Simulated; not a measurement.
# HfIr, a composed functional: a self-consistent calculation at fixed positions

Program: an electronic-structure code (development build), plane waves with its own PAW datasets. The cell is a known structure type with other elements put in, then strained and with its atoms displaced. It was generated, and needn't be a real material.

## Input

Lengths are in Å, energies in eV and positions fractional. Keys for the starting density, mixing and convergence are left out.

```yaml
crystal:
  lattice:
    - [3.05185, 0.015728, -0.04698]
    - [0.015728, 3.11122, -0.04392]
    - [-0.04698, -0.04392, 3.158743]
  atoms:
    - { symbol: Hf, position: [0.008592, 0.025993, 0.015851] }
    - { symbol: Ir, position: [0.493149, 0.488722, 0.501876] }
kpoints:
  mp_grid: { grid: [6, 6, 6], shift: [0.5, 0.5, 0.5] }
magnetization:
  spin_polarized: false
scf:
  occupations: { method: cold, width: 0.0176 }
  lower_state_search: "off"
hamiltonian:
  pseudopotentials: { kind: paw }
  xc: { exchange: r2scan, correlation: pbesol }
basis:
  ecutwfc: 500
```

## Result

- Free energy: -27708.0017 eV per cell, -13854.0009 eV per atom (its zero depends on the PAW datasets)
- Energy extrapolated to zero smearing: -27708.0017 eV per cell
- Valence electrons: 43
- k-points at the start of the run: 108
- Spin: not polarised

Electrons near each atom are the smooth valence density's integral over a sphere (radii in Å: Hf 1.40, Ir 1.40). The spheres may overlap, only waves up to 11 Å⁻¹ are summed, and the values aren't ionic charges.

| Atom | Electrons |
|---|---|
| Hf 1 | 24.56 |
| Ir 2 | 16.50 |

Long-wave Fourier components of the smooth valence density, as its integral over the cell times exp(-iG·r), in electrons:

| h k l | d, Å | Re | Im |
|---|---|---|---|
| 0 0 1 | 3.157 | 7.44 | -1.68 |
| 0 1 0 | 3.110 | 7.26 | -3.68 |
| 1 0 0 | 3.051 | 7.40 | -1.41 |
| 0 1 -1 | 2.247 | 20.6 | -0.30 |
| 1 0 -1 | 2.227 | 20.5 | 1.00 |
| 1 1 0 | 2.188 | 19.7 | -2.11 |
| 0 1 1 | 2.185 | 19.5 | -3.08 |
| 1 -1 0 | 2.167 | 19.8 | 1.26 |
| 1 0 1 | 2.162 | 19.6 | -1.81 |
| 1 1 -1 | 1.834 | 6.12 | -1.87 |
| 1 -1 -1 | 1.788 | 5.82 | 2.25 |
| 1 -1 1 | 1.785 | 6.05 | 0.28 |
| 1 1 1 | 1.765 | 5.50 | -3.64 |
| 0 0 2 | 1.578 | 11.7 | -1.77 |

This state isn't known to be the ground state.
